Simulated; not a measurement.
# I2Li2O4H8, PBE: a self-consistent calculation at fixed positions

Program: an electronic-structure code (development build), plane waves with its own PAW datasets. The cell is a slab in vacuum. It was generated, and needn't be a real material.

## Input

Lengths are in Å, energies in eV and positions fractional. Keys for the starting density, mixing and convergence are left out.

```yaml
crystal:
  lattice:
    - [6.888189, 0.0, 0.0]
    - [2.150837, -4.995441, 0.0]
    - [0.0, 0.0, 15.436994]
  atoms:
    - { symbol: I, position: [0.533786, 0.227481, 0.327067] }
    - { symbol: I, position: [0.052401, 0.730326, 0.150459] }
    - { symbol: Li, position: [0.444869, 0.297385, 0.035082] }
    - { symbol: Li, position: [0.655744, 0.698719, 0.051357] }
    - { symbol: O, position: [0.155922, 0.952678, 0.363086] }
    - { symbol: O, position: [0.439654, 0.003301, 0.119787] }
    - { symbol: O, position: [0.928076, 0.565635, 0.360669] }
    - { symbol: O, position: [0.663395, 0.382454, 0.118945] }
    - { symbol: H, position: [0.095912, 0.942429, 0.305858] }
    - { symbol: H, position: [0.500802, 0.011296, 0.174688] }
    - { symbol: H, position: [0.25351, 0.035974, 0.354595] }
    - { symbol: H, position: [0.343516, 0.913133, 0.12555] }
    - { symbol: H, position: [0.007518, 0.529299, 0.309444] }
    - { symbol: H, position: [0.58283, 0.415079, 0.171913] }
    - { symbol: H, position: [0.791131, 0.696536, 0.343406] }
    - { symbol: H, position: [0.807497, 0.256229, 0.136378] }
kpoints:
  mp_grid: { grid: [3, 4, 1], shift: [0.5, 0.0, 0.0] }
magnetization:
  spin_polarized: false
scf:
  occupations: { method: fermi_dirac }
  lower_state_search: "off"
hamiltonian:
  pseudopotentials: { kind: paw }
  xc: pbe
basis:
  ecutwfc: 420
```

## Result

- Free energy: -17834.8478 eV per cell, -1114.6780 eV per atom (its zero depends on the PAW datasets)
- Energy extrapolated to zero smearing: -17834.7826 eV per cell
- Valence electrons: 72
- k-points at the start of the run: 7
- Spin: not polarised

Electrons near each atom are the smooth valence density's integral over a sphere (radii in Å: I 1.40, Li 1.40, O 0.95, H 0.66). The spheres may overlap, only waves up to 11 Å⁻¹ are summed, and the values aren't ionic charges.

| Atom | Electrons |
|---|---|
| I 1 | 15.04 |
| I 2 | 15.08 |
| Li 3 | 2.53 |
| Li 4 | 2.79 |
| O 5 | 5.94 |
| O 6 | 6.03 |
| O 7 | 5.98 |
| O 8 | 6.00 |
| H 9 | 1.01 |
| H 10 | 1.06 |
| H 11 | 1.09 |
| H 12 | 1.03 |
| H 13 | 1.15 |
| H 14 | 1.05 |
| H 15 | 1.06 |
| H 16 | 0.96 |

Long-wave Fourier components of the smooth valence density, as its integral over the cell times exp(-iG·r), in electrons:

| h k l | d, Å | Re | Im |
|---|---|---|---|
| 0 0 1 | 15.437 | 8.46 | -53.6 |
| 0 0 2 | 7.718 | -13.4 | -5.02 |
| 1 0 0 | 6.327 | -3.73 | -0.07 |
| 1 0 1 | 5.854 | -1.85 | 2.30 |
| 1 0 -1 | 5.854 | -0.90 | -0.71 |
| 0 0 3 | 5.146 | 6.30 | -21.0 |
| 1 1 0 | 4.998 | 1.04 | 19.0 |
| 0 1 0 | 4.995 | 1.65 | 0.28 |
| 1 0 2 | 4.893 | -1.56 | -2.61 |
| 1 0 -2 | 4.893 | -0.97 | 4.46 |
| 1 1 1 | 4.755 | 17.9 | 0.29 |
| 1 1 -1 | 4.755 | -14.8 | 3.22 |
| 0 1 1 | 4.753 | -2.41 | 6.25 |
| 0 1 -1 | 4.753 | -1.79 | 9.96 |

This state isn't known to be the ground state.
